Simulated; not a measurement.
# LiCs2F6In, PBE: a self-consistent calculation at fixed positions

Program: an electronic-structure code (development build), plane waves with its own PAW datasets. The cell is a known structure type with other elements put in, then strained and with its atoms displaced. It was generated, and needn't be a real material.

## Input

Lengths are in Å, energies in eV and positions fractional. Keys for the starting density, mixing and convergence are left out.

```yaml
crystal:
  lattice:
    - [3.320095, 5.461324, 0.035633]
    - [-3.281762, 5.439192, -0.011809]
    - [0.038612, 0.011195, 5.169774]
  atoms:
    - { symbol: Li, position: [0.021035, 0.989486, 0.486396] }
    - { symbol: Cs, position: [0.349667, 0.324964, 0.249964] }
    - { symbol: Cs, position: [0.677555, 0.694509, 0.728849] }
    - { symbol: F, position: [0.130683, 0.136592, 0.731127] }
    - { symbol: F, position: [0.724223, 0.14697, 0.771417] }
    - { symbol: F, position: [0.130497, 0.699343, 0.749276] }
    - { symbol: F, position: [0.262318, 0.897425, 0.236152] }
    - { symbol: F, position: [0.84732, 0.849042, 0.222888] }
    - { symbol: F, position: [0.84668, 0.260251, 0.246983] }
    - { symbol: In, position: [0.001223, 0.009002, 0.994583] }
kpoints:
  mp_grid: { grid: [3, 3, 4], shift: [0.5, 0.5, 0.5] }
magnetization:
  spin_polarized: false
scf:
  occupations: { method: gaussian, width: 0.0439 }
  lower_state_search: "off"
hamiltonian:
  pseudopotentials: { kind: paw }
  xc: pbe
basis:
  ecutwfc: 420
```

## Result

- Free energy: -22003.7852 eV per cell, -2200.3785 eV per atom (its zero depends on the PAW datasets)
- Energy extrapolated to zero smearing: -22003.7852 eV per cell
- Valence electrons: 76
- k-points at the start of the run: 18
- Spin: not polarised

Electrons near each atom are the smooth valence density's integral over a sphere (radii in Å: Li 1.40, Cs 1.40, F 0.96, In 1.40). The spheres may overlap, only waves up to 11 Å⁻¹ are summed, and the values aren't ionic charges.

| Atom | Electrons |
|---|---|
| Li 1 | 3.73 |
| Cs 2 | 6.69 |
| Cs 3 | 6.69 |
| F 4 | 6.76 |
| F 5 | 6.75 |
| F 6 | 6.70 |
| F 7 | 6.76 |
| F 8 | 6.71 |
| F 9 | 6.77 |
| In 10 | 12.33 |

Long-wave Fourier components of the smooth valence density, as its integral over the cell times exp(-iG·r), in electrons:

| h k l | d, Å | Re | Im |
|---|---|---|---|
| 1 0 0 | 5.664 | 21.7 | 1.31 |
| 0 1 0 | 5.630 | 23.0 | -1.37 |
| 1 1 0 | 5.450 | 19.3 | 0.84 |
| 0 0 1 | 5.169 | 9.00 | 0.13 |
| 1 0 1 | 3.846 | 6.32 | 3.10 |
| 0 1 -1 | 3.827 | 10.0 | 1.41 |
| 1 0 -1 | 3.790 | 7.61 | -0.15 |
| 0 1 1 | 3.788 | 6.10 | -1.91 |
| 1 1 1 | 3.759 | 7.77 | 1.31 |
| 1 1 -1 | 3.743 | 7.75 | 2.21 |
| 1 -1 0 | 3.301 | 9.46 | -0.96 |
| 2 1 0 | 3.192 | 7.47 | -0.76 |
| 1 2 0 | 3.174 | 7.51 | -9.79 |
| 2 0 0 | 2.832 | -8.38 | -1.69 |

This state isn't known to be the ground state.
